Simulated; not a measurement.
# Se6Si6, r2SCAN: a self-consistent calculation at fixed positions

Program: an electronic-structure code (development build), plane waves with its own PAW datasets. The cell is a known structure type with other elements put in, then strained and with its atoms displaced. It was generated, and needn't be a real material.

## Input

Lengths are in Å, energies in eV and positions fractional. Keys for the starting density, mixing and convergence are left out.

```yaml
crystal:
  lattice:
    - [0.029815, 3.756446, -0.033304]
    - [7.947941, -1.814586, 0.182395]
    - [-2.579319, 0.063656, -9.662692]
  atoms:
    - { symbol: Se, position: [0.47788, 0.930911, 0.176028] }
    - { symbol: Se, position: [0.523447, 0.019599, 0.815941] }
    - { symbol: Se, position: [0.128498, 0.282698, 0.565258] }
    - { symbol: Se, position: [0.855818, 0.679754, 0.44187] }
    - { symbol: Si, position: [0.868808, 0.54371, 0.200311] }
    - { symbol: Si, position: [0.266795, 0.421226, 0.764107] }
    - { symbol: Si, position: [0.448096, 0.863053, 0.428413] }
    - { symbol: Si, position: [0.56062, 0.122669, 0.613212] }
    - { symbol: Se, position: [0.198435, 0.351344, 0.187656] }
    - { symbol: Se, position: [0.831354, 0.684968, 0.80177] }
    - { symbol: Si, position: [0.872163, 0.740735, 0.069773] }
    - { symbol: Si, position: [0.088658, 0.289859, 0.931806] }
kpoints:
  mp_grid: { grid: [5, 3, 2], shift: [0.5, 0.0, 0.0] }
magnetization:
  spin_polarized: false
scf:
  occupations: { method: methfessel_paxton, width: 0.0175 }
  lower_state_search: "off"
hamiltonian:
  pseudopotentials: { kind: paw }
  xc: r2scan
basis:
  ecutwfc: 500
```

## Result

- Free energy: -36697.8568 eV per cell, -3058.1547 eV per atom (its zero depends on the PAW datasets)
- Energy extrapolated to zero smearing: -36697.8568 eV per cell
- Valence electrons: 120
- k-points at the start of the run: 16
- Spin: not polarised

Electrons near each atom are the smooth valence density's integral over a sphere (radii in Å: Se 1.40, Si 1.40). The spheres may overlap, only waves up to 11 Å⁻¹ are summed, and the values aren't ionic charges.

| Atom | Electrons |
|---|---|
| Se 1 | 15.00 |
| Se 2 | 14.90 |
| Se 3 | 15.43 |
| Se 4 | 15.14 |
| Si 5 | 3.58 |
| Si 6 | 3.74 |
| Si 7 | 3.29 |
| Si 8 | 3.47 |
| Se 9 | 15.17 |
| Se 10 | 14.86 |
| Si 11 | 3.23 |
| Si 12 | 3.13 |

Long-wave Fourier components of the smooth valence density, as its integral over the cell times exp(-iG·r), in electrons:

| h k l | d, Å | Re | Im |
|---|---|---|---|
| 0 0 1 | 9.606 | -2.57 | 2.32 |
| 0 1 0 | 7.650 | 1.59 | 4.63 |
| 0 1 -1 | 7.009 | 8.54 | -3.19 |
| 0 1 1 | 5.308 | 10.1 | 7.31 |
| 0 0 2 | 4.803 | -17.8 | -4.41 |
| 0 1 -2 | 4.699 | 17.8 | -3.75 |
| 0 2 -1 | 3.951 | -4.65 | 12.2 |
| 0 2 0 | 3.825 | -12.3 | 5.85 |
| 1 0 0 | 3.664 | 2.00 | 0.03 |
| 0 1 2 | 3.637 | -31.7 | -2.39 |
| 1 -1 0 | 3.631 | 1.60 | 3.58 |
| 0 2 -2 | 3.505 | -48.3 | -9.95 |
| 1 -1 1 | 3.494 | -2.48 | 4.52 |
| 1 0 -1 | 3.481 | -2.53 | -2.48 |

This state isn't known to be the ground state.
